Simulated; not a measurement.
# Be5Au, r2SCAN: a self-consistent calculation at fixed positions

Program: an electronic-structure code (development build), plane waves with its own PAW datasets. The cell matches entry 1510596 of the Crystallography Open Database, at 0.998 times its volume per atom.

## Input

Lengths are in Å, energies in eV and positions fractional. Keys for the starting density, mixing and convergence are left out.

```yaml
crystal:
  lattice:
    - [0.0, 3.04636568, 3.04636568]
    - [3.04636568, 0.0, 3.04636568]
    - [3.04636568, 3.04636568, 0.0]
  atoms:
    - { symbol: Be, position: [0.625, 0.625, 0.625] }
    - { symbol: Be, position: [0.125, 0.625, 0.625] }
    - { symbol: Be, position: [0.625, 0.625, 0.125] }
    - { symbol: Be, position: [0.625, 0.125, 0.625] }
    - { symbol: Au, position: [0.0, 0.0, 0.0] }
    - { symbol: Be, position: [0.25, 0.25, 0.25] }
kpoints:
  mp_grid: { grid: [5, 5, 5], shift: [0.0, 0.0, 0.0] }
magnetization:
  spin_polarized: false
scf:
  occupations: { method: cold, width: 0.0138 }
  lower_state_search: "off"
hamiltonian:
  pseudopotentials: { kind: paw }
  xc: r2scan
basis:
  ecutwfc: 500
```

## Result

- Free energy: -13630.7238 eV per cell, -2271.7873 eV per atom (its zero depends on the PAW datasets)
- Energy extrapolated to zero smearing: -13630.7236 eV per cell
- Valence electrons: 29
- k-points at the start of the run: 10
- Spin: not polarised

Electrons near each atom are the smooth valence density's integral over a sphere (radii in Å: Be 1.31, Au 1.40). The spheres may overlap, only waves up to 11 Å⁻¹ are summed, and the values aren't ionic charges.

| Atom | Electrons |
|---|---|
| Be 1 | 2.42 |
| Be 2 | 2.42 |
| Be 3 | 2.42 |
| Be 4 | 2.42 |
| Au 5 | 18.18 |
| Be 6 | 1.86 |

Long-wave Fourier components of the smooth valence density, as its integral over the cell times exp(-iG·r), in electrons:

| h k l | d, Å | Re | Im |
|---|---|---|---|
| 0 0 1 | 3.518 | 12.0 | 0.47 |
| 0 1 0 | 3.518 | 12.0 | 0.47 |
| 1 0 0 | 3.518 | 12.0 | 0.47 |
| 1 1 1 | 3.518 | 12.0 | -0.47 |
| 0 1 1 | 3.046 | 11.3 | 0.00 |
| 1 0 1 | 3.046 | 11.3 | 0.00 |
| 1 1 0 | 3.046 | 11.3 | 0.00 |
| 0 1 -1 | 2.154 | 8.06 | 0.00 |
| 1 0 -1 | 2.154 | 8.06 | 0.00 |
| 1 1 2 | 2.154 | 8.06 | 0.00 |
| 1 -1 0 | 2.154 | 8.06 | 0.00 |
| 1 2 1 | 2.154 | 8.06 | 0.00 |
| 2 1 1 | 2.154 | 8.06 | 0.00 |
| 0 1 2 | 1.837 | 5.90 | -0.12 |

This state isn't known to be the ground state.
